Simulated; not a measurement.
# Fe2AlB2, a composed functional: a self-consistent calculation at fixed positions

Program: an electronic-structure code (development build), plane waves with its own PAW datasets. The cell is a known structure type with other elements put in, at an estimated volume. It was generated, and needn't be a real material.

## Input

Lengths are in Å, energies in eV and positions fractional. Keys for the starting density, mixing and convergence are left out.

```yaml
crystal:
  lattice:
    - [2.81807062, 0.0, 0.0]
    - [1.40903531, -5.32994937, 0.0]
    - [0.0, 0.0, -2.79412034]
  atoms:
    - { symbol: Fe, position: [0.14491, 0.71018, 0.0], spin: 4.0 }
    - { symbol: Fe, position: [0.85509, 0.28982, 0.0], spin: -4.0 }
    - { symbol: Al, position: [0.5, 0.0, 0.5] }
    - { symbol: B, position: [0.2937, 0.4126, 0.5] }
    - { symbol: B, position: [0.7063, 0.5874, 0.5] }
kpoints:
  mp_grid: { grid: [7, 4, 6], shift: [0, 0, 0] }
magnetization:
  spin_polarized: true
scf:
  occupations: { method: fermi_dirac }
hamiltonian:
  pseudopotentials: { kind: paw }
  xc:
    exchange: hjs_pbesol
    correlation: pbesol
    exx: { coeff: 0.157, omega: 0.273 }
basis:
  ecutwfc: 420
```

## Result

- Free energy: -9742.4259 eV per cell, -1948.4852 eV per atom (its zero depends on the PAW datasets)
- Energy extrapolated to zero smearing: -9742.4161 eV per cell
- Valence electrons: 41
- k-points at the start of the run: 60
- Spin: collinear
- Total spin moment of the cell: about 3.0 μB

Electrons near each atom are the smooth valence density's integral over a sphere (radii in Å: Fe 1.40, Al 1.40, B 1.15). The spheres may overlap, only waves up to 11 Å⁻¹ are summed, and the values aren't ionic charges. The spin moments are the program's own, from other spheres that don't overlap.

| Atom | Electrons | Spin moment, μB |
|---|---|---|
| Fe 1 | 16.81 | 1.55 |
| Fe 2 | 16.81 | 1.55 |
| Al 3 | 2.88 | -0.03 |
| B 4 | 3.71 | -0.01 |
| B 5 | 3.71 | -0.01 |

Long-wave Fourier components of the smooth valence density, as its integral over the cell times exp(-iG·r), in electrons:

| h k l | d, Å | Re | Im |
|---|---|---|---|
| 0 1 0 | 5.330 | -9.21 | 0.00 |
| 0 0 1 | 2.794 | 19.1 | 0.00 |
| 1 0 0 | 2.724 | 12.3 | 0.00 |
| 1 1 0 | 2.724 | 12.3 | 0.00 |
| 0 2 0 | 2.665 | -17.4 | 0.00 |
| 0 1 1 | 2.475 | -3.43 | 0.00 |
| 0 1 -1 | 2.475 | -3.43 | 0.00 |
| 1 2 0 | 2.208 | -15.8 | 0.00 |
| 1 -1 0 | 2.208 | -15.8 | 0.00 |
| 1 0 1 | 1.951 | 10.1 | 0.00 |
| 1 0 -1 | 1.951 | 10.1 | 0.00 |
| 1 1 1 | 1.951 | 10.1 | 0.00 |
| 1 1 -1 | 1.951 | 10.1 | 0.00 |
| 0 2 1 | 1.929 | -14.4 | 0.00 |

This state isn't known to be the ground state.
